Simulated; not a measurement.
# OSiH, r2SCAN: a self-consistent calculation at fixed positions

Program: an electronic-structure code (development build), plane waves with its own PAW datasets. The system is an isolated atom, molecule or cluster in a periodic box.

## Input

Lengths are in Å, energies in eV and positions fractional. Keys for the starting density, mixing and convergence are left out.

```yaml
crystal:
  lattice:
    - [10.208826, 0.0, 0.0]
    - [0.0, 8.885503, 0.0]
    - [0.0, 0.0, 8.937643]
  atoms:
    - { symbol: O, position: [0.386342271, 0.527153109, 0.491326941], spin: 0.0 }
    - { symbol: Si, position: [0.523187721, 0.548345684, 0.462543211], spin: 1.0 }
    - { symbol: H, position: [0.613657729, 0.451654316, 0.537456789], spin: 0.0 }
kpoints:
  mp_grid: { grid: [1, 1, 1], shift: [0.0, 0.0, 0.0] }
magnetization:
  spin_polarized: true
scf:
  occupations: { method: gaussian, width: 0.1361 }
hamiltonian:
  pseudopotentials: { kind: paw }
  xc: r2scan
basis:
  ecutwfc: 500
```

## Result

- Free energy: -1220.3508 eV per cell, -406.7836 eV per atom (its zero depends on the PAW datasets)
- Energy extrapolated to zero smearing: -1220.3508 eV per cell
- Valence electrons: 11
- k-points at the start of the run: 1
- Spin: collinear
- Total spin moment of the cell: about 1.0 μB

Electrons near each atom are the smooth valence density's integral over a sphere (radii in Å: O 0.95, Si 1.40, H 0.66). The spheres may overlap, only waves up to 11 Å⁻¹ are summed, and the values aren't ionic charges. The spin moments are the program's own, from other spheres that don't overlap.

| Atom | Electrons | Spin moment, μB |
|---|---|---|
| O 1 | 5.82 | 0.13 |
| Si 2 | 5.13 | 0.04 |
| H 3 | 0.74 | 0.12 |

Long-wave Fourier components of the smooth valence density, as its integral over the cell times exp(-iG·r), in electrons:

| h k l | d, Å | Re | Im |
|---|---|---|---|
| 1 0 0 | 10.209 | -8.55 | -2.99 |
| 0 0 1 | 8.938 | -10.1 | -0.85 |
| 0 1 0 | 8.886 | -9.92 | 1.71 |
| 1 0 1 | 6.725 | 7.58 | 3.67 |
| 1 0 -1 | 6.725 | 8.07 | 2.20 |
| 1 1 0 | 6.702 | 8.41 | 1.52 |
| 1 -1 0 | 6.702 | 6.96 | 4.29 |
| 0 1 1 | 6.301 | 9.55 | -0.81 |
| 0 1 -1 | 6.301 | 8.78 | -2.22 |
| 1 1 1 | 5.362 | -7.85 | -2.15 |
| 1 1 -1 | 5.362 | -7.71 | -1.07 |
| 1 -1 1 | 5.362 | -5.79 | -4.71 |
| 1 -1 -1 | 5.362 | -6.93 | -3.40 |
| 2 0 0 | 5.104 | 3.02 | 4.08 |

This state isn't known to be the ground state.
